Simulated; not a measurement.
# O4V2, PBE0: a self-consistent calculation at fixed positions

Program: an electronic-structure code (development build), plane waves with its own PAW datasets. The cell is a known structure type with other elements put in, at an estimated volume. It was generated, and needn't be a real material.

## Input

Lengths are in Å, energies in eV and positions fractional. Keys for the starting density, mixing and convergence are left out.

```yaml
crystal:
  lattice:
    - [4.497304, 0.0, 0.0]
    - [0.0, 4.497304, 0.0]
    - [0.0, 0.0, 3.095716]
  atoms:
    - { symbol: O, position: [0.307, 0.307, 0.0], spin: 0.0 }
    - { symbol: O, position: [0.193, 0.807, 0.5], spin: 0.0 }
    - { symbol: O, position: [0.693, 0.693, 0.0], spin: 0.0 }
    - { symbol: O, position: [0.807, 0.193, 0.5], spin: 0.0 }
    - { symbol: V, position: [0.0, 0.0, 0.0], spin: 2.0 }
    - { symbol: V, position: [0.5, 0.5, 0.5], spin: 2.0 }
kpoints:
  mp_grid: { grid: [4, 4, 6], shift: [0, 0, 0] }
magnetization:
  spin_polarized: true
scf:
  occupations: { method: fermi_dirac }
hamiltonian:
  pseudopotentials: { kind: paw }
  xc: pbe0
basis:
  ecutwfc: 420
```

## Result

- Free energy: -8096.3439 eV per cell, -1349.3907 eV per atom (its zero depends on the PAW datasets)
- Energy extrapolated to zero smearing: -8096.3439 eV per cell
- Valence electrons: 50
- k-points at the start of the run: 24
- Spin: collinear
- Total spin moment of the cell: about 2.0 μB

Electrons near each atom are the smooth valence density's integral over a sphere (radii in Å: O 0.95, V 1.40). The spheres may overlap, only waves up to 11 Å⁻¹ are summed, and the values aren't ionic charges. The spin moments are the program's own, from other spheres that don't overlap.

| Atom | Electrons | Spin moment, μB |
|---|---|---|
| O 1 | 5.76 | -0.04 |
| O 2 | 5.76 | -0.04 |
| O 3 | 5.76 | -0.04 |
| O 4 | 5.76 | -0.04 |
| V 5 | 12.85 | 0.87 |
| V 6 | 12.85 | 0.87 |

Long-wave Fourier components of the smooth valence density, as its integral over the cell times exp(-iG·r), in electrons:

| h k l | d, Å | Re | Im |
|---|---|---|---|
| 1 1 0 | 3.180 | 19.0 | 0.00 |
| 1 -1 0 | 3.180 | 19.0 | 0.00 |
| 0 1 1 | 2.550 | 8.63 | 0.00 |
| 0 1 -1 | 2.550 | 8.63 | 0.00 |
| 1 0 1 | 2.550 | 8.63 | 0.00 |
| 1 0 -1 | 2.550 | 8.63 | 0.00 |
| 0 2 0 | 2.249 | 2.22 | 0.00 |
| 2 0 0 | 2.249 | 2.22 | 0.00 |
| 1 1 1 | 2.218 | -12.1 | 0.00 |
| 1 1 -1 | 2.218 | -12.1 | 0.00 |
| 1 -1 1 | 2.218 | 12.1 | 0.00 |
| 1 -1 -1 | 2.218 | 12.1 | 0.00 |
| 1 2 0 | 2.011 | 7.68 | 0.00 |
| 1 -2 0 | 2.011 | -7.68 | 0.00 |

This state isn't known to be the ground state. A hybrid can settle in a wrong state on a partly filled d or f shell, so these values are doubtful.
